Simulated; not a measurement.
# Mn3Rh3As3, PBE with spin-orbit coupling: a self-consistent calculation at fixed positions

Program: an electronic-structure code (development build), plane waves with its own PAW datasets. The cell matches entry 1008986 of the Crystallography Open Database, at 1.011 times its volume per atom.

## Input

Lengths are in Å, energies in eV and positions fractional. Keys for the starting density, mixing and convergence are left out.

```yaml
crystal:
  lattice:
    - [6.505728, 0.0, 0.0]
    - [-3.252864, 5.634129, 0.0]
    - [0.0, 0.0, 3.727595]
  atoms:
    - { symbol: Mn, position: [0.58, 0.0, 0.5] }
    - { symbol: Mn, position: [0.42, 0.42, 0.5] }
    - { symbol: Mn, position: [0.0, 0.58, 0.5] }
    - { symbol: Rh, position: [0.255, 0.0, 0.0] }
    - { symbol: Rh, position: [0.745, 0.745, 0.0] }
    - { symbol: Rh, position: [0.0, 0.255, 0.0] }
    - { symbol: As, position: [0.0, 0.0, 0.5] }
    - { symbol: As, position: [0.3333, 0.6667, 0.0] }
    - { symbol: As, position: [0.6667, 0.3333, 0.0] }
kpoints:
  mp_grid: { grid: [3, 3, 5], shift: [0.0, 0.0, 0.5] }
magnetization:
  noncollinear: true
  spin_orbit: true
scf:
  occupations: { method: fermi_dirac }
hamiltonian:
  pseudopotentials: { kind: paw_fr }
  xc: pbe
basis:
  ecutwfc: 420
```

## Result

- Free energy: -45479.1164 eV per cell, -5053.2352 eV per atom (its zero depends on the PAW datasets)
- Energy extrapolated to zero smearing: -45478.8011 eV per cell
- Valence electrons: 141
- k-points at the start of the run: 12
- Spin: spinor wavefunctions, with every site's spin moment under 0.01 μB

Electrons near each atom are the smooth valence density's integral over a sphere (radii in Å: Mn 1.40, Rh 1.40, As 1.40). The spheres may overlap, only waves up to 11 Å⁻¹ are summed, and the values aren't ionic charges.

| Atom | Electrons |
|---|---|
| Mn 1 | 14.26 |
| Mn 2 | 14.26 |
| Mn 3 | 14.26 |
| Rh 4 | 16.44 |
| Rh 5 | 16.44 |
| Rh 6 | 16.44 |
| As 7 | 14.52 |
| As 8 | 14.39 |
| As 9 | 14.39 |

Long-wave Fourier components of the smooth valence density, as its integral over the cell times exp(-iG·r), in electrons:

| h k l | d, Å | Re | Im |
|---|---|---|---|
| 1 0 0 | 5.634 | 3.79 | 0.00 |
| 0 1 0 | 5.634 | 3.79 | 0.00 |
| 1 -1 0 | 5.634 | 3.78 | 0.00 |
| 0 0 1 | 3.728 | 13.7 | 0.00 |
| 1 1 0 | 3.253 | 6.14 | -3.87 |
| 2 -1 0 | 3.253 | 6.14 | 3.87 |
| 1 -2 0 | 3.253 | 6.14 | -3.87 |
| 0 1 1 | 3.109 | -2.19 | 0.00 |
| 0 1 -1 | 3.109 | -2.19 | 0.00 |
| 1 0 1 | 3.109 | -2.19 | 0.00 |
| 1 0 -1 | 3.109 | -2.19 | 0.00 |
| 1 -1 1 | 3.109 | -2.20 | 0.00 |
| 1 -1 -1 | 3.109 | -2.20 | 0.00 |
| 2 0 0 | 2.817 | 10.5 | 0.00 |

A later search on this cell and these settings reached a state 407 meV per atom lower, so the state above isn't the ground state.
